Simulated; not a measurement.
# La6In2, PBE: a self-consistent calculation at fixed positions

Program: an electronic-structure code (development build), plane waves with its own PAW datasets. The cell is strained, with displaced atoms. It was generated, and needn't be a real material.

## Input

Lengths are in Å, energies in eV and positions fractional. Keys for the starting density, mixing and convergence are left out.

```yaml
crystal:
  lattice:
    - [10.213357, 0.036534, 0.039733]
    - [0.018267, 5.109843, -0.001573]
    - [0.019867, -0.001573, 5.132393]
  atoms:
    - { symbol: La, position: [0.996099, 0.515158, 0.507902] }
    - { symbol: La, position: [0.502592, 0.475855, 0.520601] }
    - { symbol: La, position: [0.247544, 0.003916, 0.462087] }
    - { symbol: La, position: [0.767507, 0.034777, 0.490104] }
    - { symbol: La, position: [0.249706, 0.523405, 0.996677] }
    - { symbol: La, position: [0.774182, 0.531223, 0.009683] }
    - { symbol: In, position: [0.984007, 0.985707, 0.998929] }
    - { symbol: In, position: [0.50613, 0.022354, 0.991431] }
kpoints:
  mp_grid: { grid: [2, 4, 4], shift: [0.5, 0.5, 0.0] }
magnetization:
  spin_polarized: false
scf:
  occupations: { method: fermi_dirac }
  lower_state_search: "off"
hamiltonian:
  pseudopotentials: { kind: paw }
  xc: pbe
basis:
  ecutwfc: 420
```

## Result

- Free energy: -48698.4694 eV per cell, -6087.3087 eV per atom (its zero depends on the PAW datasets)
- Energy extrapolated to zero smearing: -48698.2953 eV per cell
- Valence electrons: 92
- k-points at the start of the run: 16
- Spin: not polarised

Electrons near each atom are the smooth valence density's integral over a sphere (radii in Å: La 1.40, In 1.40). The spheres may overlap, only waves up to 11 Å⁻¹ are summed, and the values aren't ionic charges.

| Atom | Electrons |
|---|---|
| La 1 | 8.32 |
| La 2 | 8.24 |
| La 3 | 8.26 |
| La 4 | 8.30 |
| La 5 | 8.26 |
| La 6 | 8.30 |
| In 7 | 11.52 |
| In 8 | 11.43 |

Long-wave Fourier components of the smooth valence density, as its integral over the cell times exp(-iG·r), in electrons:

| h k l | d, Å | Re | Im |
|---|---|---|---|
| 1 0 0 | 10.213 | 2.74 | 1.95 |
| 0 0 1 | 5.132 | 6.52 | -0.56 |
| 0 1 0 | 5.110 | 6.28 | -0.19 |
| 2 0 0 | 5.106 | 6.54 | 5.08 |
| 1 0 1 | 4.600 | -0.60 | -0.26 |
| 1 1 0 | 4.583 | 0.70 | 5.12 |
| 1 0 -1 | 4.572 | 0.79 | 2.05 |
| 1 -1 0 | 4.557 | -1.21 | -2.98 |
| 2 0 1 | 3.634 | 7.16 | 4.77 |
| 2 1 0 | 3.625 | 6.45 | -0.83 |
| 0 1 -1 | 3.622 | 7.26 | 4.61 |
| 0 1 1 | 3.620 | 7.45 | 1.15 |
| 2 0 -1 | 3.606 | 6.84 | -1.64 |
| 2 -1 0 | 3.599 | 7.18 | 1.65 |

This state isn't known to be the ground state.
